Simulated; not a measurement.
# Bi2O2I2, LDA: a self-consistent calculation at fixed positions

Program: an electronic-structure code (development build), plane waves with its own PAW datasets. The cell is strained, with displaced atoms. It was generated, and needn't be a real material.

## Input

Lengths are in Å, energies in eV and positions fractional. Keys for the starting density, mixing and convergence are left out.

```yaml
crystal:
  lattice:
    - [4.007014, -0.031757, -0.011784]
    - [-0.031757, 3.888833, 0.088759]
    - [-0.027012, 0.20345, 9.17955]
  atoms:
    - { symbol: Bi, position: [0.281573, 0.285437, 0.120847] }
    - { symbol: Bi, position: [0.768954, 0.719613, 0.858496] }
    - { symbol: O, position: [0.262796, 0.784137, 0.001846] }
    - { symbol: O, position: [0.748918, 0.261078, 0.007087] }
    - { symbol: I, position: [0.272312, 0.262279, 0.675816] }
    - { symbol: I, position: [0.775228, 0.760679, 0.321411] }
kpoints:
  mp_grid: { grid: [5, 5, 2], shift: [0.0, 0.5, 0.5] }
magnetization:
  spin_polarized: false
scf:
  occupations: { method: fermi_dirac }
  lower_state_search: "off"
hamiltonian:
  pseudopotentials: { kind: paw }
  xc: lda
basis:
  ecutwfc: 420
```

## Result

- Free energy: -39994.5119 eV per cell, -6665.7520 eV per atom (its zero depends on the PAW datasets)
- Energy extrapolated to zero smearing: -39994.5119 eV per cell
- Valence electrons: 76
- k-points at the start of the run: 25
- Spin: not polarised

Electrons near each atom are the smooth valence density's integral over a sphere (radii in Å: Bi 1.40, O 0.95, I 1.40). The spheres may overlap, only waves up to 11 Å⁻¹ are summed, and the values aren't ionic charges.

| Atom | Electrons |
|---|---|
| Bi 1 | 12.80 |
| Bi 2 | 12.66 |
| O 3 | 5.64 |
| O 4 | 5.66 |
| I 5 | 15.10 |
| I 6 | 15.11 |

Long-wave Fourier components of the smooth valence density, as its integral over the cell times exp(-iG·r), in electrons:

| h k l | d, Å | Re | Im |
|---|---|---|---|
| 0 0 1 | 9.172 | 16.1 | 0.68 |
| 0 0 2 | 4.586 | -7.34 | -1.04 |
| 1 0 0 | 4.007 | -0.99 | 0.12 |
| 0 1 0 | 3.885 | -3.38 | 0.00 |
| 1 0 -1 | 3.679 | -8.67 | 0.41 |
| 1 0 1 | 3.664 | 6.40 | -1.64 |
| 0 1 1 | 3.637 | 5.67 | -2.22 |
| 0 1 -1 | 3.521 | -9.07 | 0.68 |
| 0 0 3 | 3.058 | 16.7 | -2.70 |
| 0 1 2 | 3.033 | -30.8 | -0.86 |
| 1 0 -2 | 3.025 | 30.2 | -7.10 |
| 1 0 2 | 3.009 | -31.7 | 2.58 |
| 0 1 -2 | 2.901 | 31.3 | -3.67 |
| 1 -1 0 | 2.812 | 24.7 | -4.40 |

This state isn't known to be the ground state.
